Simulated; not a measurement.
# Ru6Rh2, PBEsol with spin-orbit coupling: a self-consistent calculation at fixed positions

Program: an electronic-structure code (development build), plane waves with its own PAW datasets. The cell is a known structure type with other elements put in, then strained and with its atoms displaced. It was generated, and needn't be a real material.

## Input

Lengths are in Å, energies in eV and positions fractional. Keys for the starting density, mixing and convergence are left out.

```yaml
crystal:
  lattice:
    - [-0.002299, 0.075896, 5.823616]
    - [4.626885, -3.209811, 2.866683]
    - [4.677431, 3.277946, -2.870385]
  atoms:
    - { symbol: Ru, position: [0.48614, 0.001572, 0.495241] }
    - { symbol: Ru, position: [0.005463, 0.997934, 0.505188] }
    - { symbol: Ru, position: [0.506421, 0.497035, 0.991907] }
    - { symbol: Ru, position: [0.003214, 0.517619, 0.995254] }
    - { symbol: Rh, position: [0.510987, 0.996766, 0.009465] }
    - { symbol: Ru, position: [0.487034, 0.513497, 0.493754] }
    - { symbol: Ru, position: [0.0068, 0.489142, 0.496415] }
    - { symbol: Rh, position: [0.990756, 0.013748, 0.984656] }
kpoints:
  mp_grid: { grid: [4, 4, 4], shift: [0.5, 0.5, 0.0] }
magnetization:
  noncollinear: true
  spin_orbit: true
scf:
  occupations: { method: fermi_dirac }
hamiltonian:
  pseudopotentials: { kind: paw_fr }
  xc: pbesol
basis:
  ecutwfc: 420
```

## Result

- Free energy: -47571.5729 eV per cell, -5946.4466 eV per atom (its zero depends on the PAW datasets)
- Energy extrapolated to zero smearing: -47571.2189 eV per cell
- Valence electrons: 130
- k-points at the start of the run: 32
- Spin: spinor wavefunctions, with every site's spin moment under 0.01 μB

Electrons near each atom are the smooth valence density's integral over a sphere (radii in Å: Ru 1.40, Rh 1.40). The spheres may overlap, only waves up to 11 Å⁻¹ are summed, and the values aren't ionic charges.

| Atom | Electrons |
|---|---|
| Ru 1 | 14.48 |
| Ru 2 | 14.48 |
| Ru 3 | 14.47 |
| Ru 4 | 14.47 |
| Rh 5 | 15.67 |
| Ru 6 | 14.48 |
| Ru 7 | 14.48 |
| Rh 8 | 15.67 |

Long-wave Fourier components of the smooth valence density, as its integral over the cell times exp(-iG·r), in electrons:

| h k l | d, Å | Re | Im |
|---|---|---|---|
| 0 0 1 | 5.399 | 2.07 | 0.83 |
| 0 1 0 | 5.325 | 2.27 | 0.54 |
| 1 0 -1 | 4.938 | 0.02 | 2.32 |
| 1 1 0 | 4.933 | 0.16 | 0.04 |
| 0 1 1 | 4.652 | 2.20 | 0.31 |
| 1 0 0 | 4.413 | 0.09 | -1.10 |
| 1 1 -1 | 4.299 | 0.02 | 0.27 |
| 0 1 -1 | 3.281 | 2.00 | -0.25 |
| 1 1 1 | 3.216 | 0.04 | 5.09 |
| 1 -1 -1 | 3.187 | -0.08 | -2.65 |
| 1 0 -2 | 3.174 | -0.06 | -2.33 |
| 1 2 0 | 3.141 | -0.34 | -2.26 |
| 2 1 -1 | 2.911 | 2.39 | 0.39 |
| 0 1 2 | 2.820 | 2.16 | -1.52 |

A later search on this cell and these settings reached a state 10 meV per atom lower, so the state above isn't the ground state.
